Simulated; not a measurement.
# PrPt5, r2SCAN +U: a self-consistent calculation at fixed positions

Program: an electronic-structure code (development build), plane waves with its own PAW datasets. The cell is strained, with displaced atoms. It was generated, and needn't be a real material.

## Input

Lengths are in Å, energies in eV and positions fractional. Keys for the starting density, mixing and convergence are left out.

```yaml
crystal:
  lattice:
    - [2.601976, 4.583122, 0.100103]
    - [-2.673019, 4.624139, 0.015576]
    - [0.069306, 0.054761, 4.370724]
  atoms:
    - { symbol: Pr, position: [0.951313, 0.044315, 0.946624], spin: 2.0 }
    - { symbol: Pt, position: [0.564563, 0.492009, 0.436928], spin: 0.0 }
    - { symbol: Pt, position: [0.523713, 0.053095, 0.533848], spin: 0.0 }
    - { symbol: Pt, position: [0.054993, 0.45325, 0.46147], spin: 0.0 }
    - { symbol: Pt, position: [0.258322, 0.347177, 0.948207], spin: 0.0 }
    - { symbol: Pt, position: [0.627113, 0.682988, 0.990231], spin: 0.0 }
kpoints:
  mp_grid: { grid: [4, 4, 4], shift: [0.5, 0.5, 0.0] }
magnetization:
  spin_polarized: true
  magnetic_field: -167.32
scf:
  occupations: { method: gaussian, width: 0.0132 }
hamiltonian:
  pseudopotentials: { kind: paw }
  xc: r2scan
  hubbard:
    projectors: all-electron-ortho-atomic
    sites: [{ species: Pr, l: f, u_eff: 2.95 }]
basis:
  ecutwfc: 500
```

## Result

- Free energy: -69632.6568 eV per cell, -11605.4428 eV per atom (its zero depends on the PAW datasets)
- Energy extrapolated to zero smearing: -69632.6566 eV per cell
- Valence electrons: 103
- k-points at the start of the run: 32
- Spin: collinear
- Total spin moment of the cell: about -2.1 μB

Electrons near each atom are the smooth valence density's integral over a sphere (radii in Å: Pr 1.40, Pt 1.40). The spheres may overlap, only waves up to 11 Å⁻¹ are summed, and the values aren't ionic charges. The spin moments are the program's own, from other spheres that don't overlap.

| Atom | Electrons | Spin moment, μB |
|---|---|---|
| Pr 1 | 10.45 | -2.00 |
| Pt 2 | 17.45 | -0.02 |
| Pt 3 | 17.56 | -0.01 |
| Pt 4 | 17.62 | 0.00 |
| Pt 5 | 17.64 | 0.01 |
| Pt 6 | 17.35 | 0.00 |

Eigenvalues of the Hubbard occupation matrices (spin up; spin down):

- Pr 1 4f: 0.01 0.01 0.01 0.01 0.01 0.01 0.02; 0.01 0.01 0.01 0.02 0.04 1.00 1.00

Long-wave Fourier components of the smooth valence density, as its integral over the cell times exp(-iG·r), in electrons:

| h k l | d, Å | Re | Im |
|---|---|---|---|
| 0 1 0 | 4.607 | -20.3 | -10.7 |
| 1 1 0 | 4.602 | -21.5 | -1.88 |
| 1 0 0 | 4.544 | -16.3 | 1.55 |
| 0 0 1 | 4.368 | -4.95 | 2.32 |
| 1 0 1 | 3.214 | 10.3 | -2.73 |
| 1 1 1 | 3.209 | -0.20 | -10.7 |
| 0 1 -1 | 3.194 | 2.49 | -1.45 |
| 0 1 1 | 3.146 | 7.73 | 16.1 |
| 1 1 -1 | 3.129 | 8.03 | -1.20 |
| 1 0 -1 | 3.087 | 3.98 | -3.24 |
| 1 2 0 | 2.671 | 16.7 | 14.4 |
| 1 -1 0 | 2.636 | 12.2 | 10.6 |
| 2 1 0 | 2.633 | 11.1 | 17.0 |
| 0 2 0 | 2.304 | 15.6 | -0.10 |

This state isn't known to be the ground state. An open f shell has many self-consistent states, and a run often ends in a higher one.
